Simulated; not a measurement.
# B2Co3Hf, PBE0: a self-consistent calculation at fixed positions

Program: an electronic-structure code (development build), plane waves with its own PAW datasets. The cell is strained, with displaced atoms. It was generated, and needn't be a real material.

## Input

Lengths are in Å, energies in eV and positions fractional. Keys for the starting density, mixing and convergence are left out.

```yaml
crystal:
  lattice:
    - [2.445968, 4.242211, -0.041692]
    - [-2.371606, 4.199278, -0.017937]
    - [-0.014901, -0.021595, 3.082821]
  atoms:
    - { symbol: B, position: [0.298399, 0.355578, 0.962498] }
    - { symbol: B, position: [0.634963, 0.687225, 0.066666] }
    - { symbol: Co, position: [0.4917, 0.499932, 0.515888] }
    - { symbol: Co, position: [0.505683, 0.006965, 0.505863] }
    - { symbol: Co, position: [0.973111, 0.524103, 0.514622] }
    - { symbol: Hf, position: [0.979359, 0.012408, 0.004693] }
kpoints:
  mp_grid: { grid: [3, 3, 4], shift: [0, 0, 0] }
magnetization:
  spin_polarized: false
scf:
  occupations: { method: fermi_dirac }
hamiltonian:
  pseudopotentials: { kind: paw }
  xc: pbe0
basis:
  ecutwfc: 420
```

## Result

The hybrid ran on the mesh above. Its free energy and density were then corrected to a 4×4×6 mesh, by adding the change that a PBE run showed between the two meshes.

- Free energy: -31405.2451 eV per cell, -5234.2075 eV per atom (its zero depends on the PAW datasets)
- Valence electrons: 83
- k-points at the start of the run: 19
- Spin: not polarised

Electrons near each atom are the smooth valence density's integral over a sphere (radii in Å: B 1.15, Co 1.39, Hf 1.40). The spheres may overlap, only waves up to 11 Å⁻¹ are summed, and the values aren't ionic charges.

| Atom | Electrons |
|---|---|
| B 1 | 3.10 |
| B 2 | 3.19 |
| Co 3 | 17.60 |
| Co 4 | 17.68 |
| Co 5 | 17.66 |
| Hf 6 | 23.82 |

Long-wave Fourier components of the smooth valence density, as its integral over the cell times exp(-iG·r), in electrons:

| h k l | d, Å | Re | Im |
|---|---|---|---|
| 1 1 0 | 4.220 | 4.17 | 2.59 |
| 1 0 0 | 4.216 | 3.91 | 4.49 |
| 0 1 0 | 4.152 | 4.24 | 0.22 |
| 0 0 1 | 3.083 | -18.2 | 2.17 |
| 1 0 -1 | 2.507 | 25.2 | 0.74 |
| 1 1 -1 | 2.506 | 26.2 | 0.17 |
| 0 1 1 | 2.477 | 25.5 | -4.47 |
| 0 1 -1 | 2.473 | 24.7 | -0.12 |
| 1 1 1 | 2.473 | 24.7 | -1.25 |
| 1 0 1 | 2.470 | 25.9 | -0.76 |
| 2 1 0 | 2.448 | 5.20 | -1.33 |
| 1 2 0 | 2.411 | 5.19 | -1.20 |
| 1 -1 0 | 2.408 | 5.31 | 0.62 |
| 2 2 0 | 2.110 | 42.0 | 1.07 |

This state isn't known to be the ground state.
